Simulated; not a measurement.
# Co2B2Cl2, a composed functional: a self-consistent calculation at fixed positions

Program: an electronic-structure code (development build), plane waves with its own PAW datasets. The cell is a known structure type with other elements put in, at an estimated volume. It was generated, and needn't be a real material.

## Input

Lengths are in Å, energies in eV and positions fractional. Keys for the starting density, mixing and convergence are left out.

```yaml
crystal:
  lattice:
    - [3.480477, 0.0, 0.0]
    - [0.0, 3.470862, 0.0]
    - [0.0, 0.0, 7.374381]
  atoms:
    - { symbol: Co, position: [0.0, 0.5, 0.07], spin: 3.0 }
    - { symbol: Co, position: [0.5, 0.0, 0.93], spin: -3.0 }
    - { symbol: B, position: [0.0, 0.0, 0.94] }
    - { symbol: B, position: [0.5, 0.5, 0.06] }
    - { symbol: Cl, position: [0.0, 0.0, 0.3] }
    - { symbol: Cl, position: [0.5, 0.5, 0.7] }
kpoints:
  mp_grid: { grid: [5, 5, 3], shift: [0, 0, 0] }
magnetization:
  spin_polarized: true
scf:
  occupations: { method: fermi_dirac, width: 0.0452 }
hamiltonian:
  pseudopotentials: { kind: paw }
  xc: { exchange: pbe, correlation: pbe, exx: { coeff: 0.166 } }
total_charge: -1
basis:
  ecutwfc: 420
```

## Result

- Free energy: -12711.1494 eV per cell, -2118.5249 eV per atom (its zero depends on the PAW datasets)
- Energy extrapolated to zero smearing: -12711.1492 eV per cell
- Valence electrons: 55
- k-points at the start of the run: 18
- Spin: collinear
- Total spin moment of the cell: about 0.0 μB

Electrons near each atom are the smooth valence density's integral over a sphere (radii in Å: Co 1.39, B 1.15, Cl 1.28). The spheres may overlap, only waves up to 11 Å⁻¹ are summed, and the values aren't ionic charges. The spin moments are the program's own, from other spheres that don't overlap.

| Atom | Electrons | Spin moment, μB |
|---|---|---|
| Co 1 | 18.07 | 0.58 |
| Co 2 | 18.07 | -0.57 |
| B 3 | 3.64 | -0.01 |
| B 4 | 3.64 | 0.02 |
| Cl 5 | 6.32 | 0.07 |
| Cl 6 | 6.32 | -0.07 |

Long-wave Fourier components of the smooth valence density, as its integral over the cell times exp(-iG·r), in electrons:

| h k l | d, Å | Re | Im |
|---|---|---|---|
| 0 0 1 | 7.374 | 30.0 | 0.00 |
| 0 0 2 | 3.687 | 13.2 | 0.00 |
| 1 0 1 | 3.147 | 0.00 | -17.0 |
| 1 0 -1 | 3.147 | 0.00 | 17.0 |
| 0 1 1 | 3.140 | 0.00 | 4.80 |
| 0 1 -1 | 3.140 | 0.00 | -4.80 |
| 1 0 2 | 2.531 | 0.00 | -13.2 |
| 1 0 -2 | 2.531 | 0.00 | 13.2 |
| 0 1 2 | 2.527 | 0.00 | 22.1 |
| 0 1 -2 | 2.527 | 0.00 | -22.1 |
| 0 0 3 | 2.458 | 10.8 | 0.00 |
| 1 1 0 | 2.458 | -15.8 | 0.00 |
| 1 -1 0 | 2.458 | -15.8 | 0.00 |
| 1 1 1 | 2.332 | -19.5 | 0.00 |

This state isn't known to be the ground state.
